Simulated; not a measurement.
# Os3Ti, PBEsol: a self-consistent calculation at fixed positions

Program: an electronic-structure code (development build), plane waves with its own PAW datasets. The cell is a known structure type with other elements put in, at an estimated volume. It was generated, and needn't be a real material.

## Input

Lengths are in Å, energies in eV and positions fractional. Keys for the starting density, mixing and convergence are left out.

```yaml
crystal:
  lattice:
    - [3.938089, 0.0, 0.0]
    - [0.0, 3.938089, 0.0]
    - [0.0, 0.0, 3.938089]
  atoms:
    - { symbol: Os, position: [0.0, 0.5, 0.5] }
    - { symbol: Os, position: [0.5, 0.0, 0.5] }
    - { symbol: Os, position: [0.5, 0.5, 0.0] }
    - { symbol: Ti, position: [0.0, 0.0, 0.0] }
kpoints:
  mp_grid: { grid: [5, 5, 5], shift: [0.5, 0.5, 0.5] }
magnetization:
  spin_polarized: false
scf:
  occupations: { method: fermi_dirac }
  lower_state_search: "off"
hamiltonian:
  pseudopotentials: { kind: paw }
  xc: pbesol
basis:
  ecutwfc: 420
```

## Result

- Free energy: -36227.3966 eV per cell, -9056.8492 eV per atom (its zero depends on the PAW datasets)
- Energy extrapolated to zero smearing: -36227.3240 eV per cell
- Valence electrons: 60
- k-points at the start of the run: 10
- Spin: not polarised

Electrons near each atom are the smooth valence density's integral over a sphere (radii in Å: Os 1.40, Ti 1.40). The spheres may overlap, only waves up to 11 Å⁻¹ are summed, and the values aren't ionic charges.

| Atom | Electrons |
|---|---|
| Os 1 | 14.91 |
| Os 2 | 14.91 |
| Os 3 | 14.91 |
| Ti 4 | 11.21 |

Long-wave Fourier components of the smooth valence density, as its integral over the cell times exp(-iG·r), in electrons:

| h k l | d, Å | Re | Im |
|---|---|---|---|
| 0 0 1 | 3.938 | -2.54 | 0.00 |
| 0 1 0 | 3.938 | -2.54 | 0.00 |
| 1 0 0 | 3.938 | -2.54 | 0.00 |
| 0 1 1 | 2.785 | -1.52 | 0.00 |
| 0 1 -1 | 2.785 | -1.52 | 0.00 |
| 1 0 1 | 2.785 | -1.52 | 0.00 |
| 1 0 -1 | 2.785 | -1.52 | 0.00 |
| 1 1 0 | 2.785 | -1.52 | 0.00 |
| 1 -1 0 | 2.785 | -1.52 | 0.00 |
| 1 1 1 | 2.274 | 24.4 | 0.00 |
| 1 1 -1 | 2.274 | 24.4 | 0.00 |
| 1 -1 1 | 2.274 | 24.4 | 0.00 |
| 1 -1 -1 | 2.274 | 24.4 | 0.00 |
| 0 0 2 | 1.969 | 19.4 | 0.00 |

This state isn't known to be the ground state.
